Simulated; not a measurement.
# Ag6Se4Rb2, PBEsol: a self-consistent calculation at fixed positions

Program: an electronic-structure code (development build), plane waves with its own PAW datasets. The cell is a known structure type with other elements put in, at an estimated volume, with no exact symmetry. It was generated, and needn't be a real material.

## Input

Lengths are in Å, energies in eV and positions fractional. Keys for the starting density, mixing and convergence are left out.

```yaml
crystal:
  lattice:
    - [0.04717048, 4.45011181, -0.0022655]
    - [8.18195939, -2.13592768, -0.06072694]
    - [3.5977136, 0.04258513, -7.81946014]
  atoms:
    - { symbol: Ag, position: [0.069321, 0.102142, 0.608009] }
    - { symbol: Ag, position: [0.955792, 0.889164, 0.395546] }
    - { symbol: Se, position: [0.517169, 0.057196, 0.777092] }
    - { symbol: Se, position: [0.481673, 0.945998, 0.22845] }
    - { symbol: Ag, position: [0.594074, 0.181265, 0.362478] }
    - { symbol: Ag, position: [0.393753, 0.81932, 0.631143] }
    - { symbol: Ag, position: [0.68895, 0.384821, 0.557276] }
    - { symbol: Ag, position: [0.285295, 0.614226, 0.433912] }
    - { symbol: Se, position: [0.180802, 0.394358, 0.304857] }
    - { symbol: Se, position: [0.80186, 0.597691, 0.702496] }
    - { symbol: Rb, position: [0.165213, 0.275885, 0.9625] }
    - { symbol: Rb, position: [0.871709, 0.734099, 0.04865] }
kpoints:
  mp_grid: { grid: [4, 3, 3], shift: [0.0, 0.0, 0.5] }
magnetization:
  spin_polarized: false
scf:
  occupations: { method: fermi_dirac }
  lower_state_search: "off"
hamiltonian:
  pseudopotentials: { kind: paw }
  xc: pbesol
basis:
  ecutwfc: 420
```

## Result

- Free energy: -73268.7682 eV per cell, -6105.7307 eV per atom (its zero depends on the PAW datasets)
- Energy extrapolated to zero smearing: -73268.7605 eV per cell
- Valence electrons: 196
- k-points at the start of the run: 19
- Spin: not polarised

Electrons near each atom are the smooth valence density's integral over a sphere (radii in Å: Ag 1.40, Se 1.40, Rb 1.40). The spheres may overlap, only waves up to 11 Å⁻¹ are summed, and the values aren't ionic charges.

| Atom | Electrons |
|---|---|
| Ag 1 | 18.12 |
| Ag 2 | 18.14 |
| Se 3 | 15.08 |
| Se 4 | 15.10 |
| Ag 5 | 18.07 |
| Ag 6 | 18.05 |
| Ag 7 | 18.15 |
| Ag 8 | 18.17 |
| Se 9 | 15.05 |
| Se 10 | 15.00 |
| Rb 11 | 7.45 |
| Rb 12 | 7.45 |

Long-wave Fourier components of the smooth valence density, as its integral over the cell times exp(-iG·r), in electrons:

| h k l | d, Å | Re | Im |
|---|---|---|---|
| 0 0 1 | 7.792 | -74.2 | -1.43 |
| 0 1 0 | 7.428 | 18.1 | -0.17 |
| 0 1 1 | 7.085 | -1.45 | -0.27 |
| 0 1 -1 | 4.505 | 7.03 | -0.84 |
| 1 0 0 | 4.285 | -14.5 | -4.35 |
| 0 1 2 | 4.278 | -7.18 | -0.95 |
| 1 -1 0 | 4.240 | -20.5 | -5.99 |
| 0 2 1 | 4.096 | 22.5 | 0.94 |
| 1 0 1 | 3.967 | -12.1 | 0.76 |
| 1 -1 -1 | 3.928 | -12.8 | 0.08 |
| 0 0 2 | 3.896 | -10.4 | 1.98 |
| 0 2 0 | 3.714 | 7.63 | 1.07 |
| 1 0 -1 | 3.573 | 14.9 | 3.93 |
| 1 -1 1 | 3.549 | 27.1 | 5.12 |

This state isn't known to be the ground state.
